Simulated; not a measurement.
# CrF6Ni, PBE +U: a self-consistent calculation at fixed positions

Program: an electronic-structure code (development build), plane waves with its own PAW datasets. The cell is a known structure type with other elements put in, at an estimated volume. It was generated, and needn't be a real material.

## Input

Lengths are in Å, energies in eV and positions fractional. Keys for the starting density, mixing and convergence are left out.

```yaml
crystal:
  lattice:
    - [5.011643, 0.0, 0.0]
    - [-2.505822, 4.340215, 0.0]
    - [0.0, -2.893473, 4.312711]
  atoms:
    - { symbol: Cr, position: [0.0, 0.0, 0.0], spin: 3, spin_axis: [0.55563, 0.80874, -0.1929] }
    - { symbol: F, position: [0.245, 0.9, 0.76] }
    - { symbol: F, position: [0.86, 0.105, 0.76] }
    - { symbol: F, position: [0.655, 0.515, 0.76] }
    - { symbol: F, position: [0.755, 0.1, 0.24] }
    - { symbol: F, position: [0.14, 0.895, 0.24] }
    - { symbol: F, position: [0.345, 0.485, 0.24] }
    - { symbol: Ni, position: [0.5, 0.0, 0.5], spin: 2, spin_axis: [-0.70924, 0.17939, 0.68176] }
kpoints:
  mp_grid: { grid: [5, 5, 4], shift: [0.0, 0.0, 0.0] }
magnetization:
  noncollinear: true
  spin_orbit: false
scf:
  occupations: { method: fermi_dirac }
hamiltonian:
  pseudopotentials: { kind: paw }
  xc: pbe
  hubbard:
    projectors: all-electron-ortho-atomic
    sites:
      - { species: Cr, l: d, u_eff: 4.0 }
      - { species: Ni, l: d, u_eff: 6.19 }
basis:
  ecutwfc: 420
```

## Result

- Free energy: -14064.1656 eV per cell, -1758.0207 eV per atom (its zero depends on the PAW datasets)
- Energy extrapolated to zero smearing: -14064.1650 eV per cell
- Valence electrons: 74
- k-points at the start of the run: 51
- Spin: spinor wavefunctions
- Total spin moment of the cell: about (-1.1, 3.2, 2.1) μB

Electrons near each atom are the smooth valence density's integral over a sphere (radii in Å: Cr 1.40, F 0.96, Ni 1.38). The spheres may overlap, only waves up to 11 Å⁻¹ are summed, and the values aren't ionic charges. The spin moments are the program's own, under a smooth weight round each atom that overlaps its neighbours', so an atom can show some of a neighbour's spin and they needn't add up to the total.

| Atom | Electrons | Spin moment (x, y, z), μB |
|---|---|---|
| Cr 1 | 15.18 | -0.53, 1.52, 1.00 |
| F 2 | 6.77 | -0.07, 0.20, 0.13 |
| F 3 | 6.77 | -0.07, 0.20, 0.13 |
| F 4 | 6.77 | -0.07, 0.20, 0.13 |
| F 5 | 6.77 | -0.07, 0.20, 0.13 |
| F 6 | 6.77 | -0.07, 0.20, 0.13 |
| F 7 | 6.77 | -0.07, 0.20, 0.13 |
| Ni 8 | 18.05 | -0.53, 1.37, 0.95 |

Eigenvalues of the Hubbard occupation matrices (spin and orbital together):

- Cr 1 3d: 0.13 0.13 0.18 0.27 0.27 0.29 0.35 0.36 0.97 0.97
- Ni 8 3d: 0.10 0.10 0.99 0.99 1.00 1.00 1.00 1.00 1.00 1.00

Long-wave Fourier components of the smooth valence density, as its integral over the cell times exp(-iG·r), in electrons:

| h k l | d, Å | Re | Im |
|---|---|---|---|
| 0 0 1 | 4.313 | -1.94 | 0.00 |
| 0 1 -1 | 4.115 | -3.02 | 0.00 |
| 1 -1 0 | 4.115 | -3.02 | 0.00 |
| 1 0 0 | 4.115 | -3.02 | 0.00 |
| 0 1 0 | 3.604 | 31.5 | 0.00 |
| 1 -1 1 | 3.604 | 31.5 | 0.00 |
| 1 0 -1 | 3.604 | 31.5 | 0.00 |
| 1 -1 -1 | 2.594 | 14.8 | 0.00 |
| 1 0 1 | 2.594 | 14.8 | 0.00 |
| 0 1 -2 | 2.594 | 14.8 | 0.00 |
| 1 -2 1 | 2.506 | 7.35 | 0.00 |
| 1 1 -1 | 2.506 | 7.35 | 0.00 |
| 2 -1 0 | 2.506 | 7.35 | 0.00 |
| 0 1 1 | 2.223 | -4.34 | 0.00 |

This state isn't known to be the ground state.
